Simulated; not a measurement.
# PtCs2Cl6, a composed functional: a self-consistent calculation at fixed positions

Program: an electronic-structure code (development build), plane waves with its own PAW datasets. The cell is strained, with displaced atoms. It was generated, and needn't be a real material.

## Input

Lengths are in Å, energies in eV and positions fractional. Keys for the starting density, mixing and convergence are left out.

```yaml
crystal:
  lattice:
    - [0.006864, 5.132425, 5.007154]
    - [5.211141, -0.104944, 5.118962]
    - [5.11009, 5.143183, -0.003893]
  atoms:
    - { symbol: Pt, position: [0.017143, 0.008653, 0.991043] }
    - { symbol: Cs, position: [0.24039, 0.243069, 0.244863] }
    - { symbol: Cs, position: [0.72256, 0.777032, 0.753969] }
    - { symbol: Cl, position: [0.793217, 0.227644, 0.213059] }
    - { symbol: Cl, position: [0.237313, 0.768264, 0.202177] }
    - { symbol: Cl, position: [0.193309, 0.788268, 0.757436] }
    - { symbol: Cl, position: [0.753145, 0.182962, 0.81287] }
    - { symbol: Cl, position: [0.205771, 0.241571, 0.799485] }
    - { symbol: Cl, position: [0.755633, 0.774548, 0.215331] }
kpoints:
  mp_grid: { grid: [3, 3, 3], shift: [0.5, 0.5, 0.5] }
magnetization:
  spin_polarized: false
scf:
  occupations: { method: fermi_dirac, width: 0.0486 }
  lower_state_search: "off"
hamiltonian:
  pseudopotentials: { kind: paw }
  xc: { exchange: r2scan, correlation: pbesol }
basis:
  ecutwfc: 500
```

## Result

- Free energy: -30474.4132 eV per cell, -3386.0459 eV per atom (its zero depends on the PAW datasets)
- Energy extrapolated to zero smearing: -30474.4132 eV per cell
- Valence electrons: 78
- k-points at the start of the run: 14
- Spin: not polarised

Electrons near each atom are the smooth valence density's integral over a sphere (radii in Å: Pt 1.40, Cs 1.40, Cl 1.28). The spheres may overlap, only waves up to 11 Å⁻¹ are summed, and the values aren't ionic charges.

| Atom | Electrons |
|---|---|
| Pt 1 | 17.27 |
| Cs 2 | 6.70 |
| Cs 3 | 6.70 |
| Cl 4 | 6.30 |
| Cl 5 | 6.33 |
| Cl 6 | 6.26 |
| Cl 7 | 6.29 |
| Cl 8 | 6.41 |
| Cl 9 | 6.21 |

Long-wave Fourier components of the smooth valence density, as the integral over the cell of the density times exp(-iG·r), in electrons:

| h k l | d, Å | Re | Im |
|---|---|---|---|
| 0 1 0 | 6.054 | 23.5 | -0.54 |
| 0 0 1 | 5.898 | 24.5 | 0.65 |
| 1 1 1 | 5.892 | 15.9 | -1.32 |
| 1 0 0 | 5.879 | 20.6 | -1.26 |
| 1 0 1 | 5.189 | 14.6 | 0.29 |
| 0 1 1 | 5.156 | 14.4 | 0.38 |
| 1 1 0 | 5.063 | 13.6 | -1.90 |
| 1 -1 0 | 3.690 | 13.1 | 2.64 |
| 0 1 -1 | 3.665 | 13.9 | -4.58 |
| 1 2 1 | 3.651 | 11.2 | 0.32 |
| 1 1 2 | 3.625 | 12.5 | -2.55 |
| 2 1 1 | 3.584 | 11.1 | -2.86 |
| 1 0 -1 | 3.575 | 12.7 | -1.40 |
| 1 -1 1 | 3.161 | 9.86 | 1.40 |

This state isn't known to be the ground state.
